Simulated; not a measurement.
# Mn2S2, r2SCAN: a self-consistent calculation at fixed positions

Program: an electronic-structure code (development build), plane waves with its own PAW datasets. The cell is a known structure type with other elements put in, at an estimated volume. It was generated, and needn't be a real material.

## Input

Lengths are in Å, energies in eV and positions fractional. Keys for the starting density, mixing and convergence are left out.

```yaml
crystal:
  lattice:
    - [2.59334183, 2.59334183, 0.0]
    - [-2.59334183, 2.59334183, 0.0]
    - [0.0, 0.0, 5.18668367]
  atoms:
    - { symbol: Mn, position: [0.0, 0.0, 0.0], spin: 5.0 }
    - { symbol: Mn, position: [0.5, 0.5, 0.5], spin: -5.0 }
    - { symbol: S, position: [0.0, 0.0, 0.5] }
    - { symbol: S, position: [0.5, 0.5, 0.0] }
kpoints:
  mp_grid: { grid: [5, 5, 4], shift: [0.5, 0.5, 0.0] }
magnetization:
  spin_polarized: true
scf:
  occupations: { method: fermi_dirac }
hamiltonian:
  pseudopotentials: { kind: paw }
  xc: r2scan
basis:
  ecutwfc: 500
```

## Result

- Free energy: -9623.7709 eV per cell, -2405.9427 eV per atom (its zero depends on the PAW datasets)
- Energy extrapolated to zero smearing: -9623.7692 eV per cell
- Valence electrons: 42
- k-points at the start of the run: 18
- Spin: collinear
- Total spin moment of the cell: about 0.0 μB

Electrons near each atom are the smooth valence density's integral over a sphere (radii in Å: Mn 1.40, S 1.32). The spheres may overlap, only waves up to 11 Å⁻¹ are summed, and the values aren't ionic charges. The spin moments are the program's own, from other spheres that don't overlap.

| Atom | Electrons | Spin moment, μB |
|---|---|---|
| Mn 1 | 13.91 | 4.41 |
| Mn 2 | 13.91 | -4.41 |
| S 3 | 5.50 | -0.06 |
| S 4 | 5.50 | 0.06 |

Long-wave Fourier components of the smooth valence density, as its integral over the cell times exp(-iG·r), in electrons:

| h k l | d, Å | Re | Im |
|---|---|---|---|
| 0 1 1 | 2.994 | 15.3 | 0.00 |
| 0 1 -1 | 2.994 | 15.3 | 0.00 |
| 1 0 1 | 2.994 | 15.3 | 0.00 |
| 1 0 -1 | 2.994 | 15.3 | 0.00 |
| 0 0 2 | 2.593 | 22.7 | 0.00 |
| 1 1 0 | 2.593 | 22.8 | 0.00 |
| 1 -1 0 | 2.593 | 22.8 | 0.00 |
| 1 1 2 | 1.834 | 14.8 | 0.00 |
| 1 1 -2 | 1.834 | 14.8 | 0.00 |
| 1 -1 2 | 1.834 | 14.8 | 0.00 |
| 1 -1 -2 | 1.834 | 14.8 | 0.00 |
| 0 2 0 | 1.834 | 14.8 | 0.00 |
| 2 0 0 | 1.834 | 14.8 | 0.00 |
| 0 1 3 | 1.564 | 11.3 | 0.00 |

This state isn't known to be the ground state.
